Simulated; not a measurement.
# Al2I4K4, HSE06: a self-consistent calculation at fixed positions

Program: an electronic-structure code (development build), plane waves with its own PAW datasets. The cell is a known structure type with other elements put in, then strained and with its atoms displaced. It was generated, and needn't be a real material.

## Input

Lengths are in Å, energies in eV and positions fractional. Keys for the starting density, mixing and convergence are left out.

```yaml
crystal:
  lattice:
    - [-0.096128, 6.524264, 0.111287]
    - [5.833535, -3.347762, -0.155114]
    - [2.40451, -0.18051, -9.033266]
  atoms:
    - { symbol: Al, position: [0.181479, 0.040049, 0.230375] }
    - { symbol: Al, position: [0.830631, 0.014209, 0.74146] }
    - { symbol: I, position: [0.288997, 0.257686, 0.507108] }
    - { symbol: I, position: [0.992465, 0.723778, 0.006915] }
    - { symbol: I, position: [0.745323, 0.729677, 0.496251] }
    - { symbol: I, position: [0.032074, 0.282241, 0.983561] }
    - { symbol: K, position: [0.478666, 0.701686, 0.134314] }
    - { symbol: K, position: [0.746627, 0.27006, 0.342895] }
    - { symbol: K, position: [0.542251, 0.278667, 0.858494] }
    - { symbol: K, position: [0.212617, 0.70307, 0.647395] }
kpoints:
  mp_grid: { grid: [2, 2, 1], shift: [0, 0, 0] }
magnetization:
  spin_polarized: false
scf:
  occupations: { method: fermi_dirac }
hamiltonian:
  pseudopotentials: { kind: paw }
  xc: hse06
basis:
  ecutwfc: 420
```

## Result

The hybrid ran on the mesh above. Its free energy and density were then corrected to a 3×3×2 mesh, by adding the change that a PBE run showed between the two meshes.

- Free energy: -37303.9754 eV per cell, -3730.3975 eV per atom (its zero depends on the PAW datasets)
- Valence electrons: 110
- k-points at the start of the run: 4
- Spin: not polarised

Electrons near each atom are the smooth valence density's integral over a sphere (radii in Å: Al 1.40, I 1.40, K 1.40). The spheres may overlap, only waves up to 11 Å⁻¹ are summed, and the values aren't ionic charges.

| Atom | Electrons |
|---|---|
| Al 1 | 1.72 |
| Al 2 | 1.68 |
| I 3 | 15.19 |
| I 4 | 15.18 |
| I 5 | 15.18 |
| I 6 | 15.20 |
| K 7 | 7.84 |
| K 8 | 7.84 |
| K 9 | 7.84 |
| K 10 | 7.84 |

Long-wave Fourier components of the smooth valence density, as its integral over the cell times exp(-iG·r), in electrons:

| h k l | d, Å | Re | Im |
|---|---|---|---|
| 0 0 1 | 8.987 | 1.22 | 1.28 |
| 1 -1 0 | 5.674 | 15.0 | -4.65 |
| 1 0 0 | 5.577 | 13.5 | -0.68 |
| 0 1 0 | 5.564 | -10.6 | -1.07 |
| 0 1 1 | 5.443 | -1.19 | -0.33 |
| 1 -1 -1 | 5.208 | -25.4 | 5.62 |
| 1 0 1 | 4.989 | 28.7 | 0.10 |
| 1 0 -1 | 4.523 | 13.3 | -3.95 |
| 0 0 2 | 4.494 | 43.3 | 0.11 |
| 1 -1 1 | 4.471 | -15.2 | 3.11 |
| 0 1 -1 | 4.241 | -4.60 | 0.64 |
| 0 1 2 | 4.083 | 17.5 | 3.05 |
| 1 -1 -2 | 3.851 | 16.6 | -1.39 |
| 1 0 2 | 3.702 | 6.39 | -2.10 |

This state isn't known to be the ground state.
